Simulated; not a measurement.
# IrNi3O, a composed functional: a self-consistent calculation at fixed positions

Program: an electronic-structure code (development build), plane waves with its own PAW datasets. The cell is a known structure type with other elements put in, then strained and with its atoms displaced. It was generated, and needn't be a real material.

## Input

Lengths are in Å, energies in eV and positions fractional. Keys for the starting density, mixing and convergence are left out.

```yaml
crystal:
  lattice:
    - [3.721302, 0.0135, 0.007452]
    - [0.0135, 3.709721, -0.06213]
    - [0.007452, -0.06213, 3.723976]
  atoms:
    - { symbol: Ir, position: [0.935494, 0.023585, 0.967425] }
    - { symbol: Ni, position: [0.010113, 0.539865, 0.481376] }
    - { symbol: Ni, position: [0.472798, 0.013501, 0.515797] }
    - { symbol: Ni, position: [0.563807, 0.524485, 0.005938] }
    - { symbol: O, position: [0.513058, 0.512741, 0.523043] }
kpoints:
  mp_grid: { grid: [5, 5, 5], shift: [0.0, 0.0, 0.5] }
magnetization:
  spin_polarized: false
scf:
  occupations: { method: fermi_dirac, width: 0.075 }
  lower_state_search: "off"
hamiltonian:
  pseudopotentials: { kind: paw }
  xc:
    exchange: { pbe: { weight: 1.0, kappa: 0.562, mu: 0.1678 } }
    correlation: pbesol
basis:
  ecutwfc: 420
```

## Result

- Free energy: -29887.6395 eV per cell, -5977.5279 eV per atom (its zero depends on the PAW datasets)
- Energy extrapolated to zero smearing: -29887.5869 eV per cell
- Valence electrons: 77
- k-points at the start of the run: 63
- Spin: not polarised

Electrons near each atom are the smooth valence density's integral over a sphere (radii in Å: Ir 1.40, Ni 1.38, O 0.95). The spheres may overlap, only waves up to 11 Å⁻¹ are summed, and the values aren't ionic charges.

| Atom | Electrons |
|---|---|
| Ir 1 | 16.20 |
| Ni 2 | 18.51 |
| Ni 3 | 18.61 |
| Ni 4 | 18.79 |
| O 5 | 5.90 |

Long-wave Fourier components of the smooth valence density, as its integral over the cell times exp(-iG·r), in electrons:

| h k l | d, Å | Re | Im |
|---|---|---|---|
| 0 0 1 | 3.722 | -7.74 | 2.29 |
| 1 0 0 | 3.721 | -7.25 | 7.43 |
| 0 1 0 | 3.708 | -7.20 | 3.32 |
| 0 1 -1 | 2.672 | -1.44 | -6.07 |
| 1 0 1 | 2.637 | -0.69 | 9.70 |
| 1 1 0 | 2.636 | -1.80 | -2.27 |
| 1 0 -1 | 2.626 | 0.16 | 12.2 |
| 1 -1 0 | 2.617 | -1.30 | -4.18 |
| 0 1 1 | 2.584 | -0.11 | 2.65 |
| 1 1 -1 | 2.173 | 34.1 | -7.76 |
| 1 -1 1 | 2.168 | 33.9 | 6.92 |
| 1 1 1 | 2.131 | 33.5 | -4.65 |
| 1 -1 -1 | 2.115 | 34.6 | 3.96 |
| 0 0 2 | 1.861 | 36.1 | 0.79 |

This state isn't known to be the ground state.
